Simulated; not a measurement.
# SrF2N, PBE0: a self-consistent calculation at fixed positions

Program: an electronic-structure code (development build), plane waves with its own PAW datasets. The system is an isolated atom, molecule or cluster in a periodic box.

## Input

Lengths are in Å, energies in eV and positions fractional. Keys for the starting density, mixing and convergence are left out.

```yaml
crystal:
  lattice:
    - [12.159525, 0.0, 0.0]
    - [0.0, 11.592074, 0.0]
    - [0.0, 0.0, 12.351907]
  atoms:
    - { symbol: Sr, position: [0.481220695, 0.546027493, 0.52110914], spin: 1.0 }
    - { symbol: F, position: [0.634965564, 0.603630149, 0.643583537], spin: 0.0 }
    - { symbol: F, position: [0.365034436, 0.396369851, 0.609358229], spin: 0.0 }
    - { symbol: "N", position: [0.561183856, 0.452832498, 0.356416463], spin: 0.0 }
kpoints:
  mp_grid: { grid: [1, 1, 1], shift: [0, 0, 0] }
magnetization:
  spin_polarized: true
scf:
  occupations: { method: gaussian, width: 0.0266 }
hamiltonian:
  pseudopotentials: { kind: paw }
  xc: pbe0
basis:
  ecutwfc: 420
```

## Result

- Free energy: -5543.0420 eV per cell, -1385.7605 eV per atom (its zero depends on the PAW datasets)
- Valence electrons: 29
- k-points at the start of the run: 1
- Spin: collinear
- Total spin moment of the cell: about 3.0 μB

Electrons near each atom are the smooth valence density's integral over a sphere (radii in Å: Sr 1.40, F 0.96, N 1.02). The spheres may overlap, only waves up to 11 Å⁻¹ are summed, and the values aren't ionic charges. The spin moments are the program's own, from other spheres that don't overlap.

| Atom | Electrons | Spin moment, μB |
|---|---|---|
| Sr 1 | 7.93 | 0.02 |
| F 2 | 6.65 | 0.01 |
| F 3 | 6.66 | 0.01 |
| N 4 | 4.07 | 2.54 |

Long-wave Fourier components of the smooth valence density, as its integral over the cell times exp(-iG·r), in electrons:

| h k l | d, Å | Re | Im |
|---|---|---|---|
| 0 0 1 | 12.352 | -21.8 | 8.08 |
| 1 0 0 | 12.159 | -22.7 | 0.83 |
| 0 1 0 | 11.592 | -24.5 | 0.95 |
| 1 0 1 | 8.665 | 18.0 | -3.95 |
| 1 0 -1 | 8.665 | 16.7 | 5.30 |
| 0 1 1 | 8.453 | 16.5 | -6.57 |
| 0 1 -1 | 8.453 | 20.6 | 5.16 |
| 1 1 0 | 8.390 | 13.5 | -1.74 |
| 1 -1 0 | 8.390 | 25.4 | 0.23 |
| 1 1 1 | 6.941 | -10.0 | -1.35 |
| 1 1 -1 | 6.941 | -11.9 | 2.19 |
| 1 -1 1 | 6.941 | -21.5 | 6.78 |
| 1 -1 -1 | 6.941 | -16.7 | -9.66 |
| 0 0 2 | 6.176 | 5.96 | -11.5 |

This state isn't known to be the ground state.
